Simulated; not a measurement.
# Cd2Pd6O8, a composed functional: a self-consistent calculation at fixed positions

Program: an electronic-structure code (development build), plane waves with its own PAW datasets. The cell matches entry 1008076 of the Crystallography Open Database, at 1.002 times its volume per atom.

## Input

Lengths are in Å, energies in eV and positions fractional. Keys for the starting density, mixing and convergence are left out.

```yaml
crystal:
  lattice:
    - [5.744839, 0.0, 0.0]
    - [0.0, 5.744839, 0.0]
    - [0.0, 0.0, 5.744839]
  atoms:
    - { symbol: Cd, position: [0.0, 0.0, 0.0] }
    - { symbol: Cd, position: [0.5, 0.5, 0.5] }
    - { symbol: Pd, position: [0.25, 0.0, 0.5] }
    - { symbol: Pd, position: [0.5, 0.75, 0.0] }
    - { symbol: Pd, position: [0.75, 0.0, 0.5] }
    - { symbol: Pd, position: [0.5, 0.25, 0.0] }
    - { symbol: Pd, position: [0.0, 0.5, 0.75] }
    - { symbol: Pd, position: [0.0, 0.5, 0.25] }
    - { symbol: O, position: [0.25, 0.25, 0.25] }
    - { symbol: O, position: [0.25, 0.75, 0.75] }
    - { symbol: O, position: [0.75, 0.75, 0.25] }
    - { symbol: O, position: [0.75, 0.25, 0.75] }
    - { symbol: O, position: [0.75, 0.75, 0.75] }
    - { symbol: O, position: [0.75, 0.25, 0.25] }
    - { symbol: O, position: [0.25, 0.25, 0.75] }
    - { symbol: O, position: [0.25, 0.75, 0.25] }
kpoints:
  mp_grid: { grid: [3, 3, 3], shift: [0.0, 0.0, 0.0] }
magnetization:
  spin_polarized: false
scf:
  occupations: { method: fermi_dirac, width: 0.0975 }
  lower_state_search: "off"
hamiltonian:
  pseudopotentials: { kind: paw }
  xc: { exchange: r2scan, correlation: pbesol }
basis:
  ecutwfc: 500
```

## Result

- Free energy: -63069.6204 eV per cell, -3941.8513 eV per atom (its zero depends on the PAW datasets)
- Energy extrapolated to zero smearing: -63069.5728 eV per cell
- Valence electrons: 196
- k-points at the start of the run: 4
- Spin: not polarised

Electrons near each atom are the smooth valence density's integral over a sphere (radii in Å: Cd 1.40, Pd 1.40, O 0.95). The spheres may overlap, only waves up to 11 Å⁻¹ are summed, and the values aren't ionic charges.

| Atom | Electrons |
|---|---|
| Cd 1 | 18.51 |
| Cd 2 | 18.51 |
| Pd 3 | 17.59 |
| Pd 4 | 17.59 |
| Pd 5 | 17.59 |
| Pd 6 | 17.59 |
| Pd 7 | 17.59 |
| Pd 8 | 17.59 |
| O 9 | 5.71 |
| O 10 | 5.71 |
| O 11 | 5.71 |
| O 12 | 5.71 |
| O 13 | 5.71 |
| O 14 | 5.71 |
| O 15 | 5.71 |
| O 16 | 5.71 |

Long-wave Fourier components of the smooth valence density, as its integral over the cell times exp(-iG·r), in electrons:

| h k l | d, Å | Re | Im |
|---|---|---|---|
| 0 1 1 | 4.062 | 3.57 | 0.00 |
| 0 1 -1 | 4.062 | 3.57 | 0.00 |
| 1 0 1 | 4.062 | 3.57 | 0.00 |
| 1 0 -1 | 4.062 | 3.57 | 0.00 |
| 1 1 0 | 4.062 | 3.57 | 0.00 |
| 1 -1 0 | 4.062 | 3.57 | 0.00 |
| 0 0 2 | 2.872 | 14.4 | 0.00 |
| 0 2 0 | 2.872 | 14.4 | 0.00 |
| 2 0 0 | 2.872 | 14.4 | 0.00 |
| 0 1 2 | 2.569 | 40.4 | 0.00 |
| 0 1 -2 | 2.569 | 40.4 | 0.00 |
| 0 2 1 | 2.569 | -40.4 | 0.00 |
| 0 2 -1 | 2.569 | -40.4 | 0.00 |
| 1 0 2 | 2.569 | -40.4 | 0.00 |

This state isn't known to be the ground state.
